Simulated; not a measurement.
# K2NaAlF6, a composed functional: a self-consistent calculation at fixed positions

Program: an electronic-structure code (development build), plane waves with its own PAW datasets. The cell is a slab in vacuum. It was generated, and needn't be a real material.

## Input

Lengths are in Å, energies in eV and positions fractional. Keys for the starting density, mixing and convergence are left out.

```yaml
crystal:
  lattice:
    - [5.660907, 0.0, 0.0]
    - [2.88194, 5.020274, 0.0]
    - [0.0, 0.0, 15.688513]
  atoms:
    - { symbol: K, position: [0.288636, 0.305418, 0.035962] }
    - { symbol: K, position: [0.022423, 0.929703, 0.195566] }
    - { symbol: Na, position: [0.638935, 0.628313, 0.122392] }
    - { symbol: Al, position: [0.308375, 0.31604, 0.28244] }
    - { symbol: F, position: [0.839326, 0.25161, 0.029624] }
    - { symbol: F, position: [0.26296, 0.799581, 0.0336] }
    - { symbol: F, position: [0.457183, 0.020796, 0.209585] }
    - { symbol: F, position: [0.020364, 0.419442, 0.202107] }
    - { symbol: F, position: [0.479811, 0.448288, 0.201967] }
    - { symbol: F, position: [0.826532, 0.809901, 0.030663] }
kpoints:
  mp_grid: { grid: [4, 4, 1], shift: [0.5, 0.0, 0.0] }
magnetization:
  spin_polarized: false
scf:
  occupations: { method: methfessel_paxton, width: 0.1699 }
  lower_state_search: "off"
hamiltonian:
  pseudopotentials: { kind: paw }
  xc: { exchange: rpw86, correlation: lda }
basis:
  ecutwfc: 420
```

## Result

- Free energy: -10174.4719 eV per cell, -1017.4472 eV per atom (its zero depends on the PAW datasets)
- Energy extrapolated to zero smearing: -10174.4561 eV per cell
- Valence electrons: 72
- k-points at the start of the run: 8
- Spin: not polarised

Electrons near each atom are the smooth valence density's integral over a sphere (radii in Å: K 1.40, Na 1.40, Al 1.40, F 0.96). The spheres may overlap, only waves up to 11 Å⁻¹ are summed, and the values aren't ionic charges.

| Atom | Electrons |
|---|---|
| K 1 | 7.81 |
| K 2 | 7.82 |
| Na 3 | 8.48 |
| Al 4 | 2.40 |
| F 5 | 6.52 |
| F 6 | 6.53 |
| F 7 | 6.72 |
| F 8 | 6.72 |
| F 9 | 6.71 |
| F 10 | 6.52 |

Long-wave Fourier components of the smooth valence density, as its integral over the cell times exp(-iG·r), in electrons:

| h k l | d, Å | Re | Im |
|---|---|---|---|
| 0 0 1 | 15.688 | 43.8 | -43.0 |
| 0 0 2 | 7.844 | 1.16 | -35.1 |
| 0 0 3 | 5.229 | -3.46 | -3.39 |
| 0 1 0 | 5.020 | -3.22 | 0.44 |
| 1 1 0 | 4.953 | -0.38 | -2.44 |
| 1 0 0 | 4.910 | -0.69 | -1.52 |
| 0 1 1 | 4.781 | -2.14 | 6.08 |
| 0 1 -1 | 4.781 | -0.95 | -0.41 |
| 1 1 1 | 4.723 | -0.65 | -0.85 |
| 1 1 -1 | 4.723 | 4.10 | -4.16 |
| 1 0 1 | 4.685 | -0.46 | 4.57 |
| 1 0 -1 | 4.685 | 3.41 | -1.33 |
| 0 1 2 | 4.228 | 5.57 | 7.50 |
| 0 1 -2 | 4.228 | -2.29 | -0.68 |

This state isn't known to be the ground state.
